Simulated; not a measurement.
# O12Re4, PBE: a self-consistent calculation at fixed positions

Program: an electronic-structure code (development build), plane waves with its own PAW datasets. The cell matches entry 1523942 of the Crystallography Open Database, at 1.000 times its volume per atom.

## Input

Lengths are in Å, energies in eV and positions fractional. Keys for the starting density, mixing and convergence are left out.

```yaml
crystal:
  lattice:
    - [-3.712325, 3.712325, 3.712325]
    - [3.712325, -3.712325, 3.712325]
    - [3.712325, 3.712325, -3.712325]
  atoms:
    - { symbol: O, position: [0.498, 0.273, 0.225] }
    - { symbol: O, position: [0.048, 0.273, 0.775] }
    - { symbol: O, position: [0.502, 0.727, 0.775] }
    - { symbol: O, position: [0.952, 0.727, 0.225] }
    - { symbol: O, position: [0.225, 0.498, 0.273] }
    - { symbol: O, position: [0.775, 0.048, 0.273] }
    - { symbol: O, position: [0.775, 0.502, 0.727] }
    - { symbol: O, position: [0.225, 0.952, 0.727] }
    - { symbol: O, position: [0.273, 0.225, 0.498] }
    - { symbol: O, position: [0.273, 0.775, 0.048] }
    - { symbol: O, position: [0.727, 0.775, 0.502] }
    - { symbol: O, position: [0.727, 0.225, 0.952] }
    - { symbol: Re, position: [0.5, 0.5, 0.5] }
    - { symbol: Re, position: [0.0, 0.0, 0.5] }
    - { symbol: Re, position: [0.5, 0.0, 0.0] }
    - { symbol: Re, position: [0.0, 0.5, 0.0] }
kpoints:
  mp_grid: { grid: [4, 4, 4], shift: [0.5, 0.5, 0.5] }
magnetization:
  spin_polarized: false
scf:
  occupations: { method: methfessel_paxton, width: 0.0124 }
  lower_state_search: "off"
hamiltonian:
  pseudopotentials: { kind: paw }
  xc: pbe
basis:
  ecutwfc: 420
```

## Result

- Free energy: -50278.3408 eV per cell, -3142.3963 eV per atom (its zero depends on the PAW datasets)
- Energy extrapolated to zero smearing: -50278.3406 eV per cell
- Valence electrons: 132
- k-points at the start of the run: 7
- Spin: not polarised

Electrons near each atom are the smooth valence density's integral over a sphere (radii in Å: O 0.95, Re 1.40). The spheres may overlap, only waves up to 11 Å⁻¹ are summed, and the values aren't ionic charges.

| Atom | Electrons |
|---|---|
| O 1 | 5.82 |
| O 2 | 5.82 |
| O 3 | 5.82 |
| O 4 | 5.82 |
| O 5 | 5.82 |
| O 6 | 5.82 |
| O 7 | 5.82 |
| O 8 | 5.82 |
| O 9 | 5.82 |
| O 10 | 5.82 |
| O 11 | 5.82 |
| O 12 | 5.82 |
| Re 13 | 15.01 |
| Re 14 | 15.01 |
| Re 15 | 15.01 |
| Re 16 | 15.01 |

Long-wave Fourier components of the smooth valence density, as the integral over the cell of the density times exp(-iG·r), in electrons:

| h k l | d, Å | Re | Im |
|---|---|---|---|
| 1 0 0 | 5.250 | -0.23 | 0.00 |
| 0 0 1 | 5.250 | -0.23 | 0.00 |
| 0 1 0 | 5.250 | -0.23 | 0.00 |
| 0 1 -1 | 5.250 | -0.23 | 0.00 |
| 1 0 -1 | 5.250 | -0.23 | 0.00 |
| 1 -1 0 | 5.250 | -0.23 | 0.00 |
| 1 1 -1 | 3.712 | -56.2 | 0.00 |
| 1 -1 1 | 3.712 | -56.2 | 0.00 |
| 1 -1 -1 | 3.712 | -56.2 | 0.00 |
| 0 1 1 | 3.031 | -0.64 | 0.00 |
| 0 1 -2 | 3.031 | -0.64 | 0.00 |
| 0 2 -1 | 3.031 | -0.64 | 0.00 |
| 1 0 1 | 3.031 | -0.64 | 0.00 |
| 1 0 -2 | 3.031 | -0.64 | 0.00 |

This state isn't known to be the ground state.
